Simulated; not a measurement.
# B2Mo, PBE: a self-consistent calculation at fixed positions

Program: an electronic-structure code (development build), plane waves with its own PAW datasets. The cell is strained, with displaced atoms. It was generated, and needn't be a real material.

## Input

Lengths are in Å, energies in eV and positions fractional. Keys for the starting density, mixing and convergence are left out.

```yaml
crystal:
  lattice:
    - [2.982154, -0.045324, 0.004847]
    - [-1.530328, 2.543324, 0.061835]
    - [0.005118, 0.078345, 3.183843]
  atoms:
    - { symbol: B, position: [0.329989, 0.640685, 0.515399] }
    - { symbol: B, position: [0.656896, 0.335392, 0.48658] }
    - { symbol: Mo, position: [0.007396, 0.997991, 0.985005] }
kpoints:
  mp_grid: { grid: [7, 7, 6], shift: [0.5, 0.5, 0.0] }
magnetization:
  spin_polarized: false
scf:
  occupations: { method: fermi_dirac }
  lower_state_search: "off"
hamiltonian:
  pseudopotentials: { kind: paw }
  xc: pbe
basis:
  ecutwfc: 420
```

## Result

- Free energy: -5268.2605 eV per cell, -1756.0868 eV per atom (its zero depends on the PAW datasets)
- Energy extrapolated to zero smearing: -5268.2407 eV per cell
- Valence electrons: 20
- k-points at the start of the run: 148
- Spin: not polarised

Electrons near each atom are the smooth valence density's integral over a sphere (radii in Å: B 1.15, Mo 1.40). The spheres may overlap, only waves up to 11 Å⁻¹ are summed, and the values aren't ionic charges.

| Atom | Electrons |
|---|---|
| B 1 | 3.80 |
| B 2 | 3.78 |
| Mo 3 | 13.39 |

Long-wave Fourier components of the smooth valence density, as the integral over the cell of the density times exp(-iG·r), in electrons:

| h k l | d, Å | Re | Im |
|---|---|---|---|
| 0 0 1 | 3.181 | 5.10 | 0.81 |
| 1 -1 0 | 2.601 | 5.65 | -0.36 |
| 1 0 0 | 2.531 | 5.20 | -0.35 |
| 0 1 0 | 2.517 | 5.04 | -0.02 |
| 1 -1 -1 | 2.035 | 5.03 | -0.70 |
| 0 1 1 | 2.024 | 5.04 | 0.52 |
| 1 0 1 | 2.009 | 5.09 | 0.24 |
| 1 -1 1 | 1.992 | 4.63 | 0.14 |
| 1 0 -1 | 1.953 | 4.54 | -0.55 |
| 0 1 -1 | 1.927 | 4.65 | -0.27 |
| 0 0 2 | 1.590 | 2.84 | 0.45 |
| 2 -1 0 | 1.490 | 2.21 | -0.22 |
| 1 -2 0 | 1.482 | 2.17 | -0.17 |
| 1 1 0 | 1.444 | 1.97 | -0.04 |

This state isn't known to be the ground state.
